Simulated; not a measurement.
# C6Al4Zr3, r2SCAN: a self-consistent calculation at fixed positions

Program: an electronic-structure code (development build), plane waves with its own PAW datasets. The cell is disordered. It was generated, and needn't be a real material.

## Input

Lengths are in Å, energies in eV and positions fractional. Keys for the starting density, mixing and convergence are left out.

```yaml
crystal:
  lattice:
    - [5.791045, 0.311495, -0.044091]
    - [-0.631649, 5.610859, 0.235977]
    - [-0.199636, -0.191802, 4.764705]
  atoms:
    - { symbol: C, position: [0.646671, 0.151479, 0.895869] }
    - { symbol: Al, position: [0.118535, 0.222729, 0.870759] }
    - { symbol: C, position: [0.885781, 0.633977, 0.805909] }
    - { symbol: Zr, position: [0.394604, 0.055436, 0.502665] }
    - { symbol: C, position: [0.059608, 0.251282, 0.353498] }
    - { symbol: Al, position: [0.551649, 0.395179, 0.176294] }
    - { symbol: C, position: [0.693528, 0.852505, 0.85767] }
    - { symbol: C, position: [0.449784, 0.908347, 0.047483] }
    - { symbol: Al, position: [0.83897, 0.851605, 0.476691] }
    - { symbol: C, position: [0.775537, 0.134568, 0.234038] }
    - { symbol: Al, position: [0.792339, 0.341096, 0.58191] }
    - { symbol: Zr, position: [0.143645, 0.643973, 0.186382] }
    - { symbol: Zr, position: [0.417191, 0.557522, 0.693249] }
kpoints:
  mp_grid: { grid: [3, 3, 4], shift: [0.5, 0.5, 0.0] }
magnetization:
  spin_polarized: false
scf:
  occupations: { method: methfessel_paxton, width: 0.0784 }
  lower_state_search: "off"
hamiltonian:
  pseudopotentials: { kind: paw }
  xc: r2scan
basis:
  ecutwfc: 500
```

## Result

- Free energy: -16242.6041 eV per cell, -1249.4311 eV per atom (its zero depends on the PAW datasets)
- Energy extrapolated to zero smearing: -16242.6037 eV per cell
- Valence electrons: 72
- k-points at the start of the run: 19
- Spin: not polarised

Electrons near each atom are the smooth valence density's integral over a sphere (radii in Å: C 1.06, Al 1.40, Zr 1.40). The spheres may overlap, only waves up to 11 Å⁻¹ are summed, and the values aren't ionic charges.

| Atom | Electrons |
|---|---|
| C 1 | 3.95 |
| Al 2 | 2.32 |
| C 3 | 3.82 |
| Zr 4 | 10.43 |
| C 5 | 3.77 |
| Al 6 | 2.86 |
| C 7 | 3.91 |
| C 8 | 3.67 |
| Al 9 | 2.78 |
| C 10 | 3.97 |
| Al 11 | 3.36 |
| Zr 12 | 10.33 |
| Zr 13 | 10.47 |

Long-wave Fourier components of the smooth valence density, as its integral over the cell times exp(-iG·r), in electrons:

| h k l | d, Å | Re | Im |
|---|---|---|---|
| 1 0 0 | 5.782 | -9.15 | -6.29 |
| 0 1 0 | 5.641 | -0.29 | 2.90 |
| 0 0 1 | 4.766 | -2.67 | 1.31 |
| 1 -1 0 | 4.161 | -10.5 | 4.05 |
| 1 1 0 | 3.925 | -2.37 | 6.48 |
| 1 0 -1 | 3.774 | 8.80 | 16.0 |
| 0 1 1 | 3.647 | -5.17 | 2.43 |
| 0 1 -1 | 3.635 | -0.11 | 9.80 |
| 1 0 1 | 3.589 | -0.91 | -4.66 |
| 1 -1 -1 | 3.198 | -3.85 | -6.61 |
| 1 1 -1 | 3.079 | -0.45 | 6.32 |
| 1 -1 1 | 3.075 | -4.29 | 13.5 |
| 1 1 1 | 2.983 | 3.75 | 4.80 |
| 2 0 0 | 2.891 | 2.08 | 4.14 |

This state isn't known to be the ground state.
